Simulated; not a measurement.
# I4La4O2, PBE: a self-consistent calculation at fixed positions

Program: an electronic-structure code (development build), plane waves with its own PAW datasets. The cell is a known structure type with other elements put in, at an estimated volume. It was generated, and needn't be a real material.

## Input

Lengths are in Å, energies in eV and positions fractional. Keys for the starting density, mixing and convergence are left out.

```yaml
crystal:
  lattice:
    - [0.0, 0.0, 6.461644]
    - [7.39724, 0.0, 0.0]
    - [3.69862, 6.464339, -3.230822]
  atoms:
    - { symbol: I, position: [0.84922, 0.29914, 0.69844] }
    - { symbol: I, position: [0.15078, 0.70086, 0.30156] }
    - { symbol: I, position: [0.65078, 0.99758, 0.30156] }
    - { symbol: I, position: [0.34922, 0.00242, 0.69844] }
    - { symbol: La, position: [0.59013, 0.58214, 0.18026] }
    - { symbol: La, position: [0.40987, 0.41786, 0.81974] }
    - { symbol: La, position: [0.90987, 0.7624, 0.81974] }
    - { symbol: La, position: [0.09013, 0.2376, 0.18026] }
    - { symbol: O, position: [0.25, 0.5, 0.0] }
    - { symbol: O, position: [0.75, 0.5, 0.0] }
kpoints:
  mp_grid: { grid: [3, 3, 3], shift: [0.0, 0.0, 0.0] }
magnetization:
  spin_polarized: false
scf:
  occupations: { method: fermi_dirac }
  lower_state_search: "off"
hamiltonian:
  pseudopotentials: { kind: paw }
  xc: pbe
basis:
  ecutwfc: 420
```

## Result

- Free energy: -56200.9165 eV per cell, -5620.0916 eV per atom (its zero depends on the PAW datasets)
- Energy extrapolated to zero smearing: -56200.7620 eV per cell
- Valence electrons: 124
- k-points at the start of the run: 8
- Spin: not polarised

Electrons near each atom are the smooth valence density's integral over a sphere (radii in Å: I 1.40, La 1.40, O 0.95). The spheres may overlap, only waves up to 11 Å⁻¹ are summed, and the values aren't ionic charges.

| Atom | Electrons |
|---|---|
| I 1 | 15.13 |
| I 2 | 15.13 |
| I 3 | 15.13 |
| I 4 | 15.13 |
| La 5 | 8.27 |
| La 6 | 8.27 |
| La 7 | 8.27 |
| La 8 | 8.27 |
| O 9 | 5.70 |
| O 10 | 5.70 |

Long-wave Fourier components of the smooth valence density, as its integral over the cell times exp(-iG·r), in electrons:

| h k l | d, Å | Re | Im |
|---|---|---|---|
| 0 0 1 | 6.464 | 6.83 | 0.00 |
| 0 1 0 | 6.421 | -4.04 | 0.00 |
| 0 1 1 | 6.421 | -4.04 | 0.00 |
| 1 1 1 | 3.888 | 18.9 | 0.00 |
| 1 -1 0 | 3.888 | -18.9 | 0.00 |
| 1 1 -1 | 3.888 | -18.9 | 0.00 |
| 1 -1 -2 | 3.888 | 18.9 | 0.00 |
| 0 1 2 | 3.724 | -35.9 | 0.00 |
| 0 1 -1 | 3.724 | -35.9 | 0.00 |
| 0 2 1 | 3.699 | -15.8 | 0.00 |
| 0 0 2 | 3.232 | -36.1 | 0.00 |
| 2 0 -1 | 3.231 | 51.3 | 0.00 |
| 0 2 0 | 3.210 | 9.10 | 0.00 |
| 0 2 2 | 3.210 | 9.10 | 0.00 |

This state isn't known to be the ground state.
